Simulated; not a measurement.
# Gd2As2, PBE: a self-consistent calculation at fixed positions

Program: an electronic-structure code (development build), plane waves with its own PAW datasets. The cell is strained, with displaced atoms. It was generated, and needn't be a real material.

## Input

Lengths are in Å, energies in eV and positions fractional. Keys for the starting density, mixing and convergence are left out.

```yaml
crystal:
  lattice:
    - [-2.89558, 5.819666, 2.912383]
    - [2.892671, 0.00986, 2.889754]
    - [2.909043, 2.919821, -0.006512]
  atoms:
    - { symbol: Gd, position: [0.012252, 0.010767, 0.985888] }
    - { symbol: Gd, position: [0.487851, 0.471902, 0.085347] }
    - { symbol: As, position: [0.240672, 0.782878, 0.534636] }
    - { symbol: As, position: [0.776439, 0.28992, 0.484258] }
kpoints:
  mp_grid: { grid: [3, 5, 5], shift: [0.0, 0.5, 0.5] }
magnetization:
  spin_polarized: true
scf:
  occupations: { method: fermi_dirac }
hamiltonian:
  pseudopotentials: { kind: paw }
  xc: pbe
basis:
  ecutwfc: 420
```

## Result

- Free energy: -28382.3137 eV per cell, -7095.5784 eV per atom (its zero depends on the PAW datasets)
- Energy extrapolated to zero smearing: -28382.3053 eV per cell
- Valence electrons: 66
- k-points at the start of the run: 38
- Spin: collinear
- Total spin moment of the cell: about 14.0 μB

Electrons near each atom are the smooth valence density's integral over a sphere (radii in Å: Gd 1.40, As 1.40). The spheres may overlap, only waves up to 11 Å⁻¹ are summed, and the values aren't ionic charges. The spin moments are the program's own, from other spheres that don't overlap.

| Atom | Electrons | Spin moment, μB |
|---|---|---|
| Gd 1 | 15.83 | 6.87 |
| Gd 2 | 15.71 | 6.91 |
| As 3 | 14.37 | -0.06 |
| As 4 | 14.22 | -0.07 |

Long-wave Fourier components of the smooth valence density, as the integral over the cell of the density times exp(-iG·r), in electrons:

| h k l | d, Å | Re | Im |
|---|---|---|---|
| 1 0 0 | 6.713 | 3.11 | -2.55 |
| 1 0 1 | 3.515 | 2.28 | 5.28 |
| 0 1 1 | 3.500 | -2.15 | 5.24 |
| 0 1 0 | 3.489 | -0.28 | -2.72 |
| 0 0 1 | 3.364 | -0.34 | -3.54 |
| 2 0 0 | 3.356 | 1.39 | 2.27 |
| 1 1 1 | 3.354 | 1.80 | 3.50 |
| 1 -1 0 | 3.339 | 1.34 | -5.03 |
| 2 0 1 | 2.912 | 39.0 | -7.73 |
| 1 -1 -1 | 2.901 | 37.8 | 7.74 |
| 1 1 0 | 2.899 | 38.5 | -4.44 |
| 1 0 -1 | 2.671 | -3.39 | -6.96 |
| 2 1 1 | 2.668 | -1.34 | 1.34 |
| 2 -1 0 | 2.657 | -3.72 | -1.01 |

This state isn't known to be the ground state.
